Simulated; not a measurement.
# Cl4S4Nb2, a composed functional: a self-consistent calculation at fixed positions

Program: an electronic-structure code (development build), plane waves with its own PAW datasets. The cell is a known structure type with other elements put in, then strained and with its atoms displaced. It was generated, and needn't be a real material.

## Input

Lengths are in Å, energies in eV and positions fractional. Keys for the starting density, mixing and convergence are left out.

```yaml
crystal:
  lattice:
    - [6.115655, -0.010402, -0.018909]
    - [-3.063033, 5.577208, 0.001576]
    - [-2.568263, 1.737358, 6.360075]
  atoms:
    - { symbol: Cl, position: [0.531358, 0.363582, 0.21827] }
    - { symbol: Cl, position: [0.404391, 0.669048, 0.778918] }
    - { symbol: S, position: [0.922756, 0.111939, 0.716969] }
    - { symbol: S, position: [0.147848, 0.951046, 0.287455] }
    - { symbol: Cl, position: [0.188691, 0.498538, 0.205781] }
    - { symbol: Cl, position: [0.82052, 0.473265, 0.815037] }
    - { symbol: S, position: [0.250073, 0.043228, 0.836151] }
    - { symbol: S, position: [0.747208, 0.975724, 0.144453] }
    - { symbol: Nb, position: [0.151439, 0.264723, 0.99213] }
    - { symbol: Nb, position: [0.857495, 0.791785, 0.98061] }
kpoints:
  mp_grid: { grid: [4, 4, 3], shift: [0.0, 0.0, 0.0] }
magnetization:
  spin_polarized: false
scf:
  occupations: { method: fermi_dirac }
  lower_state_search: "off"
hamiltonian:
  pseudopotentials: { kind: paw }
  xc: { exchange: { pbe: 0.55, b88: 0.45 }, correlation: pbesol }
basis:
  ecutwfc: 420
```

## Result

- Free energy: -17100.2157 eV per cell, -1710.0216 eV per atom (its zero depends on the PAW datasets)
- Energy extrapolated to zero smearing: -17100.1868 eV per cell
- Valence electrons: 78
- k-points at the start of the run: 26
- Spin: not polarised

Electrons near each atom are the smooth valence density's integral over a sphere (radii in Å: Cl 1.28, S 1.32, Nb 1.40). The spheres may overlap, only waves up to 11 Å⁻¹ are summed, and the values aren't ionic charges.

| Atom | Electrons |
|---|---|
| Cl 1 | 6.41 |
| Cl 2 | 6.31 |
| S 3 | 5.96 |
| S 4 | 5.46 |
| Cl 5 | 6.30 |
| Cl 6 | 6.27 |
| S 7 | 5.50 |
| S 8 | 5.32 |
| Nb 9 | 12.14 |
| Nb 10 | 11.80 |

Long-wave Fourier components of the smooth valence density, as the integral over the cell of the density times exp(-iG·r), in electrons:

| h k l | d, Å | Re | Im |
|---|---|---|---|
| 0 0 1 | 6.355 | 31.4 | 1.94 |
| 0 1 0 | 5.378 | 0.81 | -2.80 |
| 1 0 0 | 5.224 | 13.4 | -4.08 |
| 1 -1 -1 | 5.055 | 17.3 | 4.69 |
| 1 -1 0 | 4.824 | 18.3 | 3.84 |
| 0 1 1 | 4.766 | -2.85 | 0.22 |
| 1 0 -1 | 4.558 | 13.6 | -2.55 |
| 0 1 -1 | 3.660 | 2.82 | -1.35 |
| 1 0 1 | 3.659 | 5.22 | 3.10 |
| 1 -1 -2 | 3.434 | 1.70 | 0.41 |
| 1 -1 1 | 3.222 | 10.5 | 0.82 |
| 0 0 2 | 3.177 | -5.65 | 2.92 |
| 1 -2 -1 | 3.174 | -0.61 | -3.53 |
| 1 1 0 | 3.171 | -2.38 | 0.45 |

This state isn't known to be the ground state.
